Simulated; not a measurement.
# SnSi2O6Mg, r2SCAN: a self-consistent calculation at fixed positions

Program: an electronic-structure code (development build), plane waves with its own PAW datasets. The cell is a known structure type with other elements put in, at an estimated volume. It was generated, and needn't be a real material.

## Input

Lengths are in Å, energies in eV and positions fractional. Keys for the starting density, mixing and convergence are left out.

```yaml
crystal:
  lattice:
    - [2.499741, 4.329677, 0.0]
    - [-2.499741, 4.329677, 0.0]
    - [-2.499741, 1.443222, 5.285909]
  atoms:
    - { symbol: Sn, position: [0.5, 0.0, 0.5] }
    - { symbol: Si, position: [0.27, 0.46, 0.81] }
    - { symbol: Si, position: [0.73, 0.54, 0.19] }
    - { symbol: O, position: [0.524, 0.243, 0.735] }
    - { symbol: O, position: [0.233, 0.789, 0.735] }
    - { symbol: O, position: [0.978, 0.498, 0.735] }
    - { symbol: O, position: [0.476, 0.757, 0.265] }
    - { symbol: O, position: [0.767, 0.211, 0.265] }
    - { symbol: O, position: [0.022, 0.502, 0.265] }
    - { symbol: Mg, position: [0.0, 0.0, 0.0] }
kpoints:
  mp_grid: { grid: [4, 5, 4], shift: [0.0, 0.0, 0.0] }
magnetization:
  spin_polarized: false
scf:
  occupations: { method: tetrahedron }
  lower_state_search: "off"
hamiltonian:
  pseudopotentials: { kind: paw }
  xc: r2scan
basis:
  ecutwfc: 500
```

## Result

- Free energy: -12653.7855 eV per cell, -1265.3786 eV per atom (its zero depends on the PAW datasets)
- Valence electrons: 68
- k-points at the start of the run: 42
- Spin: not polarised

Electrons near each atom are the smooth valence density's integral over a sphere (radii in Å: Sn 1.40, Si 1.40, O 0.95, Mg 1.40). The spheres may overlap, only waves up to 11 Å⁻¹ are summed, and the values aren't ionic charges.

| Atom | Electrons |
|---|---|
| Sn 1 | 12.23 |
| Si 2 | 9.53 |
| Si 3 | 9.53 |
| O 4 | 6.02 |
| O 5 | 6.02 |
| O 6 | 6.02 |
| O 7 | 6.02 |
| O 8 | 6.02 |
| O 9 | 6.02 |
| Mg 10 | 8.94 |

Long-wave Fourier components of the smooth valence density, as its integral over the cell times exp(-iG·r), in electrons:

| h k l | d, Å | Re | Im |
|---|---|---|---|
| 0 0 1 | 5.286 | -4.20 | 0.00 |
| 1 1 0 | 4.177 | -1.43 | 0.00 |
| 0 1 1 | 4.177 | -1.43 | 0.00 |
| 1 0 0 | 4.177 | -1.43 | 0.00 |
| 0 1 0 | 3.800 | 6.87 | 0.00 |
| 1 1 1 | 3.800 | 6.87 | 0.00 |
| 1 0 -1 | 3.800 | 6.87 | 0.00 |
| 0 1 2 | 2.924 | 22.9 | 0.00 |
| 1 1 -1 | 2.924 | 22.9 | 0.00 |
| 1 0 1 | 2.924 | 22.9 | 0.00 |
| 0 0 2 | 2.643 | -12.1 | 0.00 |
| 0 1 -1 | 2.559 | -0.91 | 0.00 |
| 1 0 -2 | 2.559 | -0.91 | 0.00 |
| 1 1 2 | 2.559 | -0.91 | 0.00 |

This state isn't known to be the ground state.
